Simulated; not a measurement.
# CuSe2Cr, r2SCANh: a self-consistent calculation at fixed positions

Program: an electronic-structure code (development build), plane waves with its own PAW datasets. The cell is a known structure type with other elements put in, at an estimated volume. It was generated, and needn't be a real material.

## Input

Lengths are in Å, energies in eV and positions fractional. Keys for the starting density, mixing and convergence are left out.

```yaml
crystal:
  lattice:
    - [1.771691, 3.068658, 0.0]
    - [-1.771691, 3.068658, 0.0]
    - [0.0, -2.045772, 6.950598]
  atoms:
    - { symbol: Cu, position: [0.0, 0.0, 0.0], spin: 1.0 }
    - { symbol: Se, position: [0.142, 0.142, 0.426] }
    - { symbol: Se, position: [0.26, 0.26, 0.78] }
    - { symbol: Cr, position: [0.858, 0.858, 0.574], spin: -3.0 }
kpoints:
  mp_grid: { grid: [4, 4, 2], shift: [0, 0, 0] }
magnetization:
  spin_polarized: true
scf:
  occupations: { method: fermi_dirac }
hamiltonian:
  pseudopotentials: { kind: paw }
  xc: r2scanh
basis:
  ecutwfc: 500
```

## Result

The hybrid ran on the mesh above. Its free energy and density were then corrected to a 6×6×3 mesh, by adding the change that an r2SCAN run showed between the two meshes.

- Free energy: -20967.4621 eV per cell, -5241.8655 eV per atom (its zero depends on the PAW datasets)
- Valence electrons: 65
- k-points at the start of the run: 14
- Spin: collinear
- Total spin moment of the cell: about -3.0 μB

Electrons near each atom are the smooth valence density's integral over a sphere (radii in Å: Cu 1.40, Se 1.40, Cr 1.40). The spheres may overlap, only waves up to 11 Å⁻¹ are summed, and the values aren't ionic charges. The spin moments are the program's own, from other spheres that don't overlap.

| Atom | Electrons | Spin moment, μB |
|---|---|---|
| Cu 1 | 18.24 | 0.02 |
| Se 2 | 15.50 | 0.11 |
| Se 3 | 15.45 | 0.05 |
| Cr 4 | 13.83 | -2.75 |

Long-wave Fourier components of the smooth valence density, as its integral over the cell times exp(-iG·r), in electrons:

| h k l | d, Å | Re | Im |
|---|---|---|---|
| 0 0 1 | 6.951 | -3.89 | 13.6 |
| 0 0 2 | 3.475 | 17.6 | 5.75 |
| 0 1 0 | 3.036 | 26.9 | -12.1 |
| 1 0 0 | 3.036 | 26.9 | -12.1 |
| 1 1 -1 | 3.036 | 26.9 | 12.1 |
| 0 1 -1 | 2.944 | -0.46 | 0.06 |
| 1 0 -1 | 2.944 | -0.46 | 0.06 |
| 1 1 0 | 2.944 | -0.46 | -0.06 |
| 0 1 1 | 2.644 | 6.47 | -1.90 |
| 1 0 1 | 2.644 | 6.47 | -1.90 |
| 1 1 -2 | 2.644 | 6.46 | 1.90 |
| 0 1 -2 | 2.472 | 5.98 | 7.71 |
| 1 0 -2 | 2.472 | 5.98 | 7.71 |
| 1 1 1 | 2.472 | 5.98 | -7.71 |

This state isn't known to be the ground state.
